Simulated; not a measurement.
# I2Mn2N2, PBE: a self-consistent calculation at fixed positions

Program: an electronic-structure code (development build), plane waves with its own PAW datasets. The cell is a known structure type with other elements put in, then strained and with its atoms displaced. It was generated, and needn't be a real material.

## Input

Lengths are in Å, energies in eV and positions fractional. Keys for the starting density, mixing and convergence are left out.

```yaml
crystal:
  lattice:
    - [3.749171, 0.001556, 0.082323]
    - [0.001556, 3.766111, -0.002629]
    - [0.188905, -0.006034, 8.595311]
  atoms:
    - { symbol: I, position: [0.260805, 0.25485, 0.651919] }
    - { symbol: I, position: [0.757541, 0.760416, 0.342544] }
    - { symbol: Mn, position: [0.267087, 0.233292, 0.211408] }
    - { symbol: Mn, position: [0.739409, 0.742713, 0.789392] }
    - { symbol: "N", position: [0.73947, 0.25144, 0.995445] }
    - { symbol: "N", position: [0.248892, 0.761321, 0.999692] }
kpoints:
  mp_grid: { grid: [5, 5, 2], shift: [0.0, 0.5, 0.0] }
magnetization:
  spin_polarized: false
scf:
  occupations: { method: fermi_dirac }
  lower_state_search: "off"
hamiltonian:
  pseudopotentials: { kind: paw }
  xc: pbe
basis:
  ecutwfc: 420
```

## Result

- Free energy: -23580.2373 eV per cell, -3930.0396 eV per atom (its zero depends on the PAW datasets)
- Energy extrapolated to zero smearing: -23579.9925 eV per cell
- Valence electrons: 74
- k-points at the start of the run: 26
- Spin: not polarised

Electrons near each atom are the smooth valence density's integral over a sphere (radii in Å: I 1.40, Mn 1.40, N 1.02). The spheres may overlap, only waves up to 11 Å⁻¹ are summed, and the values aren't ionic charges.

| Atom | Electrons |
|---|---|
| I 1 | 15.05 |
| I 2 | 15.05 |
| Mn 3 | 13.91 |
| Mn 4 | 13.89 |
| N 5 | 4.19 |
| N 6 | 4.19 |

Long-wave Fourier components of the smooth valence density, as its integral over the cell times exp(-iG·r), in electrons:

| h k l | d, Å | Re | Im |
|---|---|---|---|
| 0 0 1 | 8.589 | -1.25 | -0.18 |
| 0 0 2 | 4.295 | -22.7 | 0.03 |
| 0 1 0 | 3.766 | 1.35 | 0.02 |
| 1 0 0 | 3.747 | -2.49 | 0.04 |
| 1 0 1 | 3.491 | -3.61 | -0.27 |
| 0 1 -1 | 3.451 | 3.08 | 2.96 |
| 0 1 1 | 3.447 | -2.75 | -2.17 |
| 1 0 -1 | 3.380 | 2.63 | 0.99 |
| 1 0 2 | 2.887 | -26.3 | 0.60 |
| 0 0 3 | 2.863 | 11.5 | 1.38 |
| 0 1 -2 | 2.834 | 26.5 | -0.75 |
| 0 1 2 | 2.829 | -27.4 | -0.45 |
| 1 0 -2 | 2.764 | 28.1 | -1.77 |
| 1 1 0 | 2.657 | -31.2 | 0.80 |

This state isn't known to be the ground state.
